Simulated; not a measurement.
# Er4Se8Ag4, a composed functional: a self-consistent calculation at fixed positions

Program: an electronic-structure code (development build), plane waves with its own PAW datasets. The cell is a slab in vacuum. It was generated, and needn't be a real material.

## Input

Lengths are in Å, energies in eV and positions fractional. Keys for the starting density, mixing and convergence are left out.

```yaml
crystal:
  lattice:
    - [14.184881, 0.0, 0.0]
    - [-0.48112, 6.973256, 0.0]
    - [0.0, 0.0, 12.699345]
  atoms:
    - { symbol: Er, position: [0.09382, 0.300301, 0.142472] }
    - { symbol: Er, position: [0.818733, 0.270869, 0.205838] }
    - { symbol: Er, position: [0.361325, 0.809431, 0.052944] }
    - { symbol: Er, position: [0.555265, 0.772865, 0.278426] }
    - { symbol: Se, position: [0.951036, 0.513697, 0.254747] }
    - { symbol: Se, position: [0.9373, 0.015659, 0.088767] }
    - { symbol: Se, position: [0.410208, 0.018858, 0.242621] }
    - { symbol: Se, position: [0.496126, 0.545493, 0.094503] }
    - { symbol: Se, position: [0.218456, 0.090737, 0.010134] }
    - { symbol: Se, position: [0.760618, 0.402438, 0.027042] }
    - { symbol: Se, position: [0.224671, 0.630217, 0.182238] }
    - { symbol: Se, position: [0.705104, 0.931245, 0.157802] }
    - { symbol: Ag, position: [0.301895, 0.332922, 0.28329] }
    - { symbol: Ag, position: [0.578973, 0.237002, 0.208107] }
    - { symbol: Ag, position: [0.066338, 0.806198, 0.207844] }
    - { symbol: Ag, position: [0.795311, 0.732894, 0.289171] }
kpoints:
  mp_grid: { grid: [2, 3, 1], shift: [0.5, 0.0, 0.0] }
magnetization:
  spin_polarized: false
scf:
  occupations: { method: fermi_dirac }
  lower_state_search: "off"
hamiltonian:
  pseudopotentials: { kind: paw }
  xc: { exchange: b88, correlation: pbe }
basis:
  ecutwfc: 420
```

## Result

- Free energy: -122758.3200 eV per cell, -7672.3950 eV per atom (its zero depends on the PAW datasets)
- Energy extrapolated to zero smearing: -122757.0893 eV per cell
- Valence electrons: 292
- k-points at the start of the run: 3
- Spin: not polarised

Electrons near each atom are the smooth valence density's integral over a sphere (radii in Å: Er 1.40, Se 1.40, Ag 1.40). The spheres may overlap, only waves up to 11 Å⁻¹ are summed, and the values aren't ionic charges.

| Atom | Electrons |
|---|---|
| Er 1 | 19.86 |
| Er 2 | 20.11 |
| Er 3 | 19.92 |
| Er 4 | 19.95 |
| Se 5 | 15.10 |
| Se 6 | 14.82 |
| Se 7 | 14.97 |
| Se 8 | 14.91 |
| Se 9 | 14.85 |
| Se 10 | 14.78 |
| Se 11 | 15.01 |
| Se 12 | 14.94 |
| Ag 13 | 17.83 |
| Ag 14 | 17.85 |
| Ag 15 | 17.94 |
| Ag 16 | 17.92 |

Long-wave Fourier components of the smooth valence density, as the integral over the cell of the density times exp(-iG·r), in electrons:

| h k l | d, Å | Re | Im |
|---|---|---|---|
| 1 0 0 | 14.151 | -4.28 | 1.87 |
| 0 0 1 | 12.699 | 110 | -216 |
| 1 0 1 | 9.452 | 16.6 | -9.91 |
| 1 0 -1 | 9.452 | -6.59 | -14.8 |
| 2 0 0 | 7.076 | -12.2 | 13.1 |
| 0 1 0 | 6.973 | 2.42 | 3.34 |
| 1 -1 0 | 6.433 | -12.6 | 12.1 |
| 0 0 2 | 6.350 | -88.8 | -95.3 |
| 2 0 1 | 6.181 | -8.01 | -4.29 |
| 2 0 -1 | 6.181 | -16.5 | 7.02 |
| 0 1 1 | 6.112 | 18.2 | -6.23 |
| 0 1 -1 | 6.112 | 4.22 | -15.4 |
| 1 1 0 | 6.091 | -5.73 | -25.1 |
| 1 0 2 | 5.793 | -4.40 | -35.6 |

This state isn't known to be the ground state. Spin polarisation was switched off, and a magnetic state may lie much lower.
